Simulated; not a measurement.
# Bi4C4, a composed functional: a self-consistent calculation at fixed positions

Program: an electronic-structure code (development build), plane waves with its own PAW datasets. The cell is a crystal's, with a point defect. It was generated, and needn't be a real material.

## Input

Lengths are in Å, energies in eV and positions fractional. Keys for the starting density, mixing and convergence are left out.

```yaml
crystal:
  lattice:
    - [4.220343, 0.006908, -4.059935]
    - [0.014148, 8.031367, 0.000332]
    - [4.179475, 0.00724, 4.019066]
  atoms:
    - { symbol: Bi, position: [0.017661, 0.985039, 0.000945] }
    - { symbol: Bi, position: [0.03574, 0.500352, 0.005705] }
    - { symbol: Bi, position: [0.509394, 0.011599, 0.497318] }
    - { symbol: C, position: [0.46947, 0.476223, 0.494664] }
    - { symbol: C, position: [0.981562, 0.267647, 0.507277] }
    - { symbol: Bi, position: [0.996315, 0.748544, 0.49926] }
    - { symbol: C, position: [0.473484, 0.259402, 0.017682] }
    - { symbol: C, position: [0.493478, 0.758547, 0.991658] }
kpoints:
  mp_grid: { grid: [3, 3, 3], shift: [0.5, 0.0, 0.0] }
magnetization:
  spin_polarized: false
scf:
  occupations: { method: fermi_dirac }
  lower_state_search: "off"
hamiltonian:
  pseudopotentials: { kind: paw }
  xc: { exchange: r2scan, correlation: pbe }
basis:
  ecutwfc: 500
```

## Result

- Free energy: -50611.5776 eV per cell, -6326.4472 eV per atom (its zero depends on the PAW datasets)
- Energy extrapolated to zero smearing: -50611.4173 eV per cell
- Valence electrons: 76
- k-points at the start of the run: 14
- Spin: not polarised

Electrons near each atom are the smooth valence density's integral over a sphere (radii in Å: Bi 1.40, C 1.06). The spheres may overlap, only waves up to 11 Å⁻¹ are summed, and the values aren't ionic charges.

| Atom | Electrons |
|---|---|
| Bi 1 | 12.51 |
| Bi 2 | 12.47 |
| Bi 3 | 12.48 |
| C 4 | 2.83 |
| C 5 | 2.87 |
| Bi 6 | 12.59 |
| C 7 | 2.87 |
| C 8 | 2.89 |

Long-wave Fourier components of the smooth valence density, as its integral over the cell times exp(-iG·r), in electrons:

| h k l | d, Å | Re | Im |
|---|---|---|---|
| 0 1 0 | 8.031 | 9.09 | 9.50 |
| 1 0 0 | 5.852 | 17.3 | -4.06 |
| 0 0 1 | 5.794 | -0.04 | -0.94 |
| 1 1 0 | 4.735 | -8.45 | 12.8 |
| 1 -1 0 | 4.724 | -8.04 | -7.82 |
| 0 1 1 | 4.704 | -7.89 | -5.36 |
| 0 1 -1 | 4.693 | -7.20 | -5.87 |
| 1 0 1 | 4.200 | 14.2 | -4.62 |
| 1 0 -1 | 4.039 | 14.2 | -4.69 |
| 0 2 0 | 4.016 | 14.0 | 2.37 |
| 1 1 1 | 3.727 | 7.90 | -6.66 |
| 1 -1 1 | 3.716 | 7.17 | 7.40 |
| 1 -1 -1 | 3.609 | 8.04 | 6.76 |
| 1 1 -1 | 3.608 | 6.28 | -7.25 |

This state isn't known to be the ground state.
